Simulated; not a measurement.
# Sb2Cd2Br2S4, PBE: a self-consistent calculation at fixed positions

Program: an electronic-structure code (development build), plane waves with its own PAW datasets. The cell is a slab in vacuum. It was generated, and needn't be a real material.

## Input

Lengths are in Å, energies in eV and positions fractional. Keys for the starting density, mixing and convergence are left out.

```yaml
crystal:
  lattice:
    - [8.996163, 0.0, 0.0]
    - [0.039928, -9.776703, 0.0]
    - [0.0, 0.0, 19.31387551]
  atoms:
    - { symbol: Sb, position: [0.475495, 0.291028, 0.48082643] }
    - { symbol: Sb, position: [0.223855, 0.681988, 0.52456741] }
    - { symbol: Cd, position: [0.868798, 0.012259, 0.50276071] }
    - { symbol: Cd, position: [0.82323, 0.528485, 0.49924156] }
    - { symbol: Br, position: [0.566628, 0.899583, 0.49925574] }
    - { symbol: Br, position: [0.155784, 0.07177, 0.49491946] }
    - { symbol: S, position: [0.565002, 0.556225, 0.52050785] }
    - { symbol: S, position: [0.168609, 0.434349, 0.48945758] }
    - { symbol: S, position: [0.758579, 0.270451, 0.45971154] }
    - { symbol: S, position: [0.936731, 0.719825, 0.54028846] }
kpoints:
  mp_grid: { grid: [2, 2, 1], shift: [0.5, 0.0, 0.0] }
magnetization:
  spin_polarized: false
scf:
  occupations: { method: fermi_dirac }
hamiltonian:
  pseudopotentials: { kind: paw }
  xc: pbe
basis:
  ecutwfc: 420
efield:
  axis: 3
  dipole_correction: true
```

## Result

- Free energy: -38652.4973 eV per cell, -3865.2497 eV per atom (its zero depends on the PAW datasets)
- Energy extrapolated to zero smearing: -38652.4627 eV per cell
- Valence electrons: 108
- k-points at the start of the run: 2
- Spin: not polarised

Electrons near each atom are the smooth valence density's integral over a sphere (radii in Å: Sb 1.40, Cd 1.40, Br 1.40, S 1.32). The spheres may overlap, only waves up to 11 Å⁻¹ are summed, and the values aren't ionic charges.

| Atom | Electrons |
|---|---|
| Sb 1 | 12.71 |
| Sb 2 | 12.76 |
| Cd 3 | 18.45 |
| Cd 4 | 18.82 |
| Br 5 | 5.95 |
| Br 6 | 6.00 |
| S 7 | 5.14 |
| S 8 | 5.06 |
| S 9 | 5.14 |
| S 10 | 5.27 |

Long-wave Fourier components of the smooth valence density, as the integral over the cell of the density times exp(-iG·r), in electrons:

| h k l | d, Å | Re | Im |
|---|---|---|---|
| 0 0 1 | 19.314 | -106 | 0.85 |
| 0 1 0 | 9.777 | -10.1 | 1.79 |
| 0 0 2 | 9.657 | 98.5 | -1.60 |
| 1 0 0 | 8.996 | 10.5 | 17.4 |
| 0 1 1 | 8.723 | 3.12 | -2.41 |
| 0 1 -1 | 8.723 | 16.5 | -1.02 |
| 1 0 1 | 8.155 | -8.63 | -14.8 |
| 1 0 -1 | 8.155 | -12.1 | -19.5 |
| 0 1 2 | 6.870 | 3.56 | 2.73 |
| 0 1 -2 | 6.870 | -21.3 | 0.22 |
| 1 1 0 | 6.633 | 11.3 | 13.5 |
| 1 -1 0 | 6.607 | 1.60 | -10.0 |
| 1 0 2 | 6.582 | 6.78 | 12.1 |
| 1 0 -2 | 6.582 | 13.2 | 21.0 |

This state isn't known to be the ground state.
